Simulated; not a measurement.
# Dy2Te2, PBEsol +U: a self-consistent calculation at fixed positions

Program: an electronic-structure code (development build), plane waves with its own PAW datasets. The cell is a known structure type with other elements put in, at an estimated volume. It was generated, and needn't be a real material.

## Input

Lengths are in Å, energies in eV and positions fractional. Keys for the starting density, mixing and convergence are left out.

```yaml
crystal:
  lattice:
    - [6.46054806, 3.23027403, 3.23027403]
    - [3.23027403, 6.46054806, 3.23027403]
    - [3.23027403, 3.23027403, 6.46054806]
  atoms:
    - { symbol: Dy, position: [0.0, 0.0, 0.0], spin: 4.0 }
    - { symbol: Dy, position: [0.5, 0.5, 0.5], spin: -4.0 }
    - { symbol: Te, position: [0.25, 0.25, 0.25] }
    - { symbol: Te, position: [0.75, 0.75, 0.75] }
kpoints:
  mp_grid: { grid: [5, 5, 5], shift: [0.5, 0.5, 0.5] }
magnetization:
  spin_polarized: true
scf:
  occupations: { method: fermi_dirac }
hamiltonian:
  pseudopotentials: { kind: paw }
  xc: pbesol
  hubbard:
    projectors: all-electron-ortho-atomic
    sites: [{ species: Dy, l: f, u_eff: 2.19 }]
basis:
  ecutwfc: 420
```

## Result

- Free energy: -34800.9562 eV per cell, -8700.2391 eV per atom (its zero depends on the PAW datasets)
- Energy extrapolated to zero smearing: -34800.8815 eV per cell
- Valence electrons: 72
- k-points at the start of the run: 63 (the crystal's symmetry wasn't imposed)
- Spin: collinear
- Total spin moment of the cell: about 0.0 μB

Electrons near each atom are the smooth valence density's integral over a sphere (radii in Å: Dy 1.40, Te 1.40). The spheres may overlap, only waves up to 11 Å⁻¹ are summed, and the values aren't ionic charges. The spin moments are the program's own, from other spheres that don't overlap.

| Atom | Electrons | Spin moment, μB |
|---|---|---|
| Dy 1 | 17.78 | 4.31 |
| Dy 2 | 17.78 | -4.31 |
| Te 3 | 14.23 | 0.00 |
| Te 4 | 14.23 | 0.00 |

Long-wave Fourier components of the smooth valence density, as its integral over the cell times exp(-iG·r), in electrons:

| h k l | d, Å | Re | Im |
|---|---|---|---|
| 2 2 2 | 3.730 | 6.60 | 0.00 |
| 0 1 1 | 3.730 | 6.60 | 0.00 |
| 1 0 1 | 3.730 | 6.60 | 0.00 |
| 1 1 0 | 3.730 | 6.61 | 0.00 |
| 1 1 2 | 3.230 | 46.6 | 0.00 |
| 1 2 1 | 3.230 | 46.6 | 0.00 |
| 2 1 1 | 3.230 | 46.6 | 0.00 |
| 2 2 3 | 2.487 | 0.02 | 0.00 |
| 1 0 -1 | 2.284 | 34.4 | 0.00 |
| 1 -1 0 | 2.284 | 34.4 | 0.00 |
| 2 3 3 | 2.284 | 34.4 | 0.00 |
| 3 2 3 | 2.284 | 34.4 | 0.00 |
| 0 1 -1 | 2.284 | 34.4 | 0.00 |
| 3 3 2 | 2.284 | 34.4 | 0.00 |

This state isn't known to be the ground state. An open f shell has many self-consistent states, and a run often ends in a higher one.
